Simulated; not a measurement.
# Sr2RuO4, r2SCAN +U: a self-consistent calculation at fixed positions

Program: an electronic-structure code (development build), plane waves with its own PAW datasets. The cell is strained, with displaced atoms. It was generated, and needn't be a real material.

## Input

Lengths are in Å, energies in eV and positions fractional. Keys for the starting density, mixing and convergence are left out.

```yaml
crystal:
  lattice:
    - [-0.016884, 3.777904, 0.102861]
    - [3.75122, -0.016884, -0.007614]
    - [1.879659, 1.711751, -6.420134]
  atoms:
    - { symbol: Sr, position: [0.347208, 0.35678, 0.28508] }
    - { symbol: Sr, position: [0.642485, 0.650446, 0.71353] }
    - { symbol: Ru, position: [0.023954, 0.015049, 0.99435] }
    - { symbol: O, position: [0.484167, 0.987101, 0.012003] }
    - { symbol: O, position: [0.009759, 0.517794, 0.998255] }
    - { symbol: O, position: [0.14836, 0.139411, 0.68043] }
    - { symbol: O, position: [0.795924, 0.859175, 0.318468] }
kpoints:
  mp_grid: { grid: [5, 5, 3], shift: [0.0, 0.0, 0.5] }
magnetization:
  spin_polarized: true
scf:
  occupations: { method: fermi_dirac }
hamiltonian:
  pseudopotentials: { kind: paw }
  xc: r2scan
  hubbard:
    projectors: all-electron-ortho-atomic
    sites: [{ species: Ru, l: d, u_eff: 2.74 }]
basis:
  ecutwfc: 500
```

## Result

- Free energy: -15278.1727 eV per cell, -2182.5961 eV per atom (its zero depends on the PAW datasets)
- Energy extrapolated to zero smearing: -15278.1640 eV per cell
- Valence electrons: 60
- k-points at the start of the run: 38
- Spin: collinear
- Total spin moment of the cell: about 2.0 μB

Electrons near each atom are the smooth valence density's integral over a sphere (radii in Å: Sr 1.40, Ru 1.40, O 0.95). The spheres may overlap, only waves up to 11 Å⁻¹ are summed, and the values aren't ionic charges. The spin moments are the program's own, from other spheres that don't overlap.

| Atom | Electrons | Spin moment, μB |
|---|---|---|
| Sr 1 | 8.13 | 0.00 |
| Sr 2 | 8.11 | 0.00 |
| Ru 3 | 16.33 | 0.93 |
| O 4 | 5.92 | 0.21 |
| O 5 | 5.91 | 0.20 |
| O 6 | 5.69 | 0.05 |
| O 7 | 5.66 | 0.04 |

Eigenvalues of the Hubbard occupation matrices (spin up; spin down):

- Ru 3 4d: 0.41 0.45 0.99 0.99 0.99; 0.34 0.39 0.41 0.59 0.77

Long-wave Fourier components of the smooth valence density, as the integral over the cell of the density times exp(-iG·r), in electrons:

| h k l | d, Å | Re | Im |
|---|---|---|---|
| 0 0 1 | 6.461 | 16.9 | 0.06 |
| 1 0 0 | 3.675 | 8.54 | -1.90 |
| 0 1 1 | 3.606 | 7.93 | 0.04 |
| 0 1 0 | 3.599 | 10.4 | 0.12 |
| 1 0 1 | 3.572 | 9.70 | -0.77 |
| 0 0 2 | 3.230 | 4.04 | 0.02 |
| 1 0 -1 | 2.917 | 8.50 | -4.15 |
| 0 1 2 | 2.834 | 7.92 | -0.33 |
| 0 1 -1 | 2.824 | 8.20 | -0.18 |
| 1 0 2 | 2.766 | 7.95 | -1.86 |
| 1 -1 0 | 2.672 | 16.2 | 1.07 |
| 1 1 1 | 2.649 | 16.1 | 0.09 |
| 1 -1 -1 | 2.505 | -6.48 | -2.16 |
| 1 1 0 | 2.481 | -5.28 | -2.53 |

This state isn't known to be the ground state.
